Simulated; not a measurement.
# Lu4I4O4, a composed functional: a self-consistent calculation at fixed positions

Program: an electronic-structure code (development build), plane waves with its own PAW datasets. The cell is a known structure type with other elements put in, at an estimated volume, with no exact symmetry. It was generated, and needn't be a real material.

## Input

Lengths are in Å, energies in eV and positions fractional. Keys for the starting density, mixing and convergence are left out.

```yaml
crystal:
  lattice:
    - [7.99342688, 0.00061226, -0.04436211]
    - [0.00030613, 3.90208042, -0.03957365]
    - [-0.05282412, -0.09424443, 9.12517178]
  atoms:
    - { symbol: Lu, position: [0.362682, 0.743067, 0.399484] }
    - { symbol: Lu, position: [0.867644, 0.788497, 0.369824] }
    - { symbol: Lu, position: [0.134293, 0.265273, 0.60743] }
    - { symbol: Lu, position: [0.630212, 0.256874, 0.61577] }
    - { symbol: I, position: [0.129484, 0.321035, 0.171106] }
    - { symbol: I, position: [0.62934, 0.2619, 0.161496] }
    - { symbol: I, position: [0.356896, 0.792881, 0.820109] }
    - { symbol: I, position: [0.88265, 0.755964, 0.822015] }
    - { symbol: O, position: [0.378133, 0.191729, 0.505258] }
    - { symbol: O, position: [0.891336, 0.234857, 0.483365] }
    - { symbol: O, position: [0.130166, 0.746401, 0.458472] }
    - { symbol: O, position: [0.609195, 0.732715, 0.512643] }
kpoints:
  mp_grid: { grid: [3, 5, 2], shift: [0.0, 0.5, 0.5] }
magnetization:
  spin_polarized: false
scf:
  occupations: { method: fermi_dirac, width: 0.0531 }
  lower_state_search: "off"
hamiltonian:
  pseudopotentials: { kind: paw }
  xc: { exchange: { b88: 0.36, pbe: 0.64 }, correlation: pbe }
basis:
  ecutwfc: 420
```

## Result

- Free energy: -91353.8941 eV per cell, -7612.8245 eV per atom (its zero depends on the PAW datasets)
- Energy extrapolated to zero smearing: -91353.8941 eV per cell
- Valence electrons: 192
- k-points at the start of the run: 15
- Spin: not polarised

Electrons near each atom are the smooth valence density's integral over a sphere (radii in Å: Lu 1.40, I 1.40, O 0.95). The spheres may overlap, only waves up to 11 Å⁻¹ are summed, and the values aren't ionic charges.

| Atom | Electrons |
|---|---|
| Lu 1 | 23.40 |
| Lu 2 | 22.96 |
| Lu 3 | 22.88 |
| Lu 4 | 22.92 |
| I 5 | 15.14 |
| I 6 | 15.11 |
| I 7 | 15.12 |
| I 8 | 15.10 |
| O 9 | 5.81 |
| O 10 | 5.75 |
| O 11 | 5.79 |
| O 12 | 5.76 |

Long-wave Fourier components of the smooth valence density, as its integral over the cell times exp(-iG·r), in electrons:

| h k l | d, Å | Re | Im |
|---|---|---|---|
| 0 0 1 | 9.123 | -64.7 | -1.08 |
| 1 0 0 | 7.993 | 1.74 | -3.58 |
| 1 0 -1 | 6.046 | 0.04 | 7.99 |
| 1 0 1 | 5.979 | 3.85 | -0.01 |
| 0 0 2 | 4.562 | 2.77 | -0.15 |
| 2 0 0 | 3.997 | -9.52 | -0.47 |
| 1 0 -2 | 3.981 | -8.45 | -12.4 |
| 1 0 2 | 3.943 | -3.12 | 1.41 |
| 0 1 0 | 3.901 | 0.25 | 0.69 |
| 2 0 -1 | 3.676 | -4.08 | -1.82 |
| 2 0 1 | 3.646 | 10.1 | -0.62 |
| 0 1 -1 | 3.614 | -12.6 | -4.50 |
| 0 1 1 | 3.561 | 5.91 | 3.44 |
| 1 -1 0 | 3.506 | -4.72 | 2.51 |

This state isn't known to be the ground state.
